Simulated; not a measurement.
# Si4CeMn2, r2SCAN: a self-consistent calculation at fixed positions

Program: an electronic-structure code (development build), plane waves with its own PAW datasets. The cell is a crystal's, with a point defect. It was generated, and needn't be a real material.

## Input

Lengths are in Å, energies in eV and positions fractional. Keys for the starting density, mixing and convergence are left out.

```yaml
crystal:
  lattice:
    - [4.157601, -0.022204, 0.063504]
    - [2.126118, -8.662789, 0.055428]
    - [-0.062317, 0.010902, -4.038461]
  atoms:
    - { symbol: Si, position: [0.467265, 0.068407, 0.744199] }
    - { symbol: Si, position: [0.538291, 0.927298, 0.245971] }
    - { symbol: Ce, position: [0.888711, 0.206947, 0.253972] }
    - { symbol: Si, position: [0.327505, 0.350422, 0.737652] }
    - { symbol: Si, position: [0.688657, 0.644735, 0.257564] }
    - { symbol: Mn, position: [0.758132, 0.488325, 0.738523] }
    - { symbol: Mn, position: [0.255771, 0.499336, 0.256537] }
kpoints:
  mp_grid: { grid: [5, 2, 5], shift: [0.0, 0.5, 0.0] }
magnetization:
  spin_polarized: false
scf:
  occupations: { method: gaussian, width: 0.0597 }
  lower_state_search: standard
hamiltonian:
  pseudopotentials: { kind: paw }
  xc: r2scan
basis:
  ecutwfc: 500
```

## Result

- Free energy: -16952.6186 eV per cell, -2421.8027 eV per atom (its zero depends on the PAW datasets)
- Energy extrapolated to zero smearing: -16952.6091 eV per cell
- Valence electrons: 58
- k-points at the start of the run: 25
- Spin: not polarised

Electrons near each atom are the smooth valence density's integral over a sphere (radii in Å: Si 1.40, Ce 1.40, Mn 1.40). The spheres may overlap, only waves up to 11 Å⁻¹ are summed, and the values aren't ionic charges.

| Atom | Electrons |
|---|---|
| Si 1 | 3.49 |
| Si 2 | 3.32 |
| Ce 3 | 9.30 |
| Si 4 | 3.74 |
| Si 5 | 3.44 |
| Mn 6 | 14.64 |
| Mn 7 | 14.60 |

Long-wave Fourier components of the smooth valence density, as its integral over the cell times exp(-iG·r), in electrons:

| h k l | d, Å | Re | Im |
|---|---|---|---|
| 0 1 0 | 8.651 | -23.6 | -11.2 |
| 0 2 0 | 4.326 | 20.1 | -1.66 |
| 1 1 0 | 4.051 | 0.68 | -3.70 |
| 0 0 1 | 4.037 | -1.85 | -6.63 |
| 1 0 0 | 4.031 | 0.00 | 4.43 |
| 0 1 -1 | 3.666 | 2.29 | 1.81 |
| 0 1 1 | 3.651 | 0.49 | -1.17 |
| 1 2 0 | 3.389 | -2.51 | -5.16 |
| 1 -1 0 | 3.355 | -2.61 | 4.72 |
| 0 2 -1 | 2.959 | 2.95 | -3.52 |
| 0 2 1 | 2.944 | -5.03 | 3.40 |
| 1 1 -1 | 2.905 | -15.8 | 3.84 |
| 1 0 -1 | 2.894 | 15.3 | 2.04 |
| 0 3 0 | 2.884 | -20.8 | 0.46 |

This state isn't known to be the ground state.
